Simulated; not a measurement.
# Ta4Hf2, a composed functional: a self-consistent calculation at fixed positions

Program: an electronic-structure code (development build), plane waves with its own PAW datasets. The cell is a known structure type with other elements put in, at an estimated volume. It was generated, and needn't be a real material.

## Input

Lengths are in Å, energies in eV and positions fractional. Keys for the starting density, mixing and convergence are left out.

```yaml
crystal:
  lattice:
    - [0.0, 3.828893, 3.828893]
    - [3.828893, 0.0, 3.828893]
    - [3.828893, 3.828893, 0.0]
  atoms:
    - { symbol: Ta, position: [0.625, 0.625, 0.625] }
    - { symbol: Ta, position: [0.125, 0.625, 0.625] }
    - { symbol: Ta, position: [0.625, 0.625, 0.125] }
    - { symbol: Ta, position: [0.625, 0.125, 0.625] }
    - { symbol: Hf, position: [0.0, 0.0, 0.0] }
    - { symbol: Hf, position: [0.25, 0.25, 0.25] }
kpoints:
  mp_grid: { grid: [2, 2, 2], shift: [0, 0, 0] }
magnetization:
  spin_polarized: false
scf:
  occupations: { method: methfessel_paxton, width: 0.0184 }
hamiltonian:
  pseudopotentials: { kind: paw }
  xc:
    exchange: hjs_pbesol
    correlation: pbesol
    exx: { coeff: 0.201, omega: 0.299 }
basis:
  ecutwfc: 420
```

## Result

The hybrid ran on the mesh above. Its free energy and density were then corrected to a 4×4×4 mesh, by adding the change that a PBEsol run showed between the two meshes.

- Free energy: -70578.8070 eV per cell, -11763.1345 eV per atom (its zero depends on the PAW datasets)
- Valence electrons: 104
- k-points at the start of the run: 3
- Spin: not polarised

Electrons near each atom are the smooth valence density's integral over a sphere (radii in Å: Ta 1.40, Hf 1.40). The spheres may overlap, only waves up to 11 Å⁻¹ are summed, and the values aren't ionic charges.

| Atom | Electrons |
|---|---|
| Ta 1 | 11.62 |
| Ta 2 | 11.62 |
| Ta 3 | 11.62 |
| Ta 4 | 11.62 |
| Hf 5 | 23.93 |
| Hf 6 | 23.93 |

Long-wave Fourier components of the smooth valence density, as its integral over the cell times exp(-iG·r), in electrons:

| h k l | d, Å | Re | Im |
|---|---|---|---|
| 0 0 1 | 4.421 | 7.99 | -7.99 |
| 0 1 0 | 4.421 | 7.99 | -7.99 |
| 1 0 0 | 4.421 | 7.99 | -7.99 |
| 1 1 1 | 4.421 | 7.99 | 7.99 |
| 0 1 -1 | 2.707 | 32.2 | 0.00 |
| 1 0 -1 | 2.707 | 32.2 | 0.00 |
| 1 1 2 | 2.707 | 32.2 | 0.00 |
| 1 2 1 | 2.707 | 32.2 | 0.00 |
| 1 -1 0 | 2.707 | 32.2 | 0.00 |
| 2 1 1 | 2.707 | 32.2 | 0.00 |
| 0 1 2 | 2.309 | 20.4 | 20.4 |
| 0 2 1 | 2.309 | 20.4 | 20.4 |
| 1 0 2 | 2.309 | 20.4 | 20.4 |
| 1 1 -1 | 2.309 | 20.4 | -20.4 |

This state isn't known to be the ground state.
